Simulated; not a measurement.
# Ga7O9, r2SCAN: a self-consistent calculation at fixed positions

Program: an electronic-structure code (development build), plane waves with its own PAW datasets. The cell is a known structure type with other elements put in, then strained and with its atoms displaced. It was generated, and needn't be a real material.

## Input

Lengths are in Å, energies in eV and positions fractional. Keys for the starting density, mixing and convergence are left out.

```yaml
crystal:
  lattice:
    - [2.705116, 4.619994, 0.040612]
    - [-2.587989, 4.55237, 0.039433]
    - [-0.037422, -2.993967, 7.305025]
  atoms:
    - { symbol: Ga, position: [0.033151, 0.969633, 0.003291] }
    - { symbol: Ga, position: [0.123624, 0.141714, 0.502726] }
    - { symbol: Ga, position: [0.595759, 0.568082, 0.76109] }
    - { symbol: Ga, position: [0.470707, 0.359068, 0.299273] }
    - { symbol: Ga, position: [0.910699, 0.768407, 0.586596] }
    - { symbol: Ga, position: [0.731676, 0.681427, 0.190736] }
    - { symbol: Ga, position: [0.294554, 0.341049, 0.924586] }
    - { symbol: O, position: [0.136213, 0.000698, 0.733465] }
    - { symbol: O, position: [0.597113, 0.136206, 0.756672] }
    - { symbol: O, position: [0.016054, 0.583154, 0.717878] }
    - { symbol: O, position: [0.119606, 0.618558, 0.41474] }
    - { symbol: O, position: [0.665674, 0.138015, 0.426357] }
    - { symbol: O, position: [0.554843, 0.722554, 0.418273] }
    - { symbol: O, position: [0.014007, 0.482715, 0.090495] }
    - { symbol: O, position: [0.561892, 0.044561, 0.098246] }
    - { symbol: O, position: [0.386887, 0.638738, 0.107799] }
kpoints:
  mp_grid: { grid: [4, 4, 3], shift: [0.0, 0.0, 0.0] }
magnetization:
  spin_polarized: false
scf:
  occupations: { method: fermi_dirac }
  lower_state_search: "off"
hamiltonian:
  pseudopotentials: { kind: paw }
  xc: r2scan
basis:
  ecutwfc: 500
```

## Result

- Free energy: -31639.0666 eV per cell, -1977.4417 eV per atom (its zero depends on the PAW datasets)
- Energy extrapolated to zero smearing: -31638.9843 eV per cell
- Valence electrons: 145
- k-points at the start of the run: 26
- Spin: not polarised

Electrons near each atom are the smooth valence density's integral over a sphere (radii in Å: Ga 1.40, O 0.95). The spheres may overlap, only waves up to 11 Å⁻¹ are summed, and the values aren't ionic charges.

| Atom | Electrons |
|---|---|
| Ga 1 | 11.75 |
| Ga 2 | 11.62 |
| Ga 3 | 11.57 |
| Ga 4 | 14.18 |
| Ga 5 | 14.96 |
| Ga 6 | 13.54 |
| Ga 7 | 12.53 |
| O 8 | 5.65 |
| O 9 | 5.59 |
| O 10 | 6.11 |
| O 11 | 5.79 |
| O 12 | 5.96 |
| O 13 | 5.68 |
| O 14 | 5.87 |
| O 15 | 5.78 |
| O 16 | 5.82 |

Long-wave Fourier components of the smooth valence density, as its integral over the cell times exp(-iG·r), in electrons:

| h k l | d, Å | Re | Im |
|---|---|---|---|
| 0 0 1 | 7.331 | -0.78 | -0.25 |
| 1 0 0 | 4.543 | 0.52 | -0.14 |
| 1 1 -1 | 4.473 | -2.77 | -2.60 |
| 0 1 0 | 4.447 | -8.93 | 6.63 |
| 1 1 0 | 4.258 | -5.62 | 13.2 |
| 1 0 -1 | 4.257 | -11.0 | -20.8 |
| 0 1 -1 | 4.179 | -4.85 | -9.47 |
| 0 0 2 | 3.665 | 3.38 | -4.95 |
| 1 0 1 | 3.559 | -1.07 | 6.38 |
| 0 1 1 | 3.512 | -2.67 | 2.10 |
| 1 1 -2 | 3.491 | 7.10 | -8.57 |
| 1 1 1 | 3.202 | 4.26 | 4.29 |
| 1 0 -2 | 3.176 | 14.6 | -1.65 |
| 0 1 -2 | 3.143 | 0.36 | -1.64 |

This state isn't known to be the ground state.
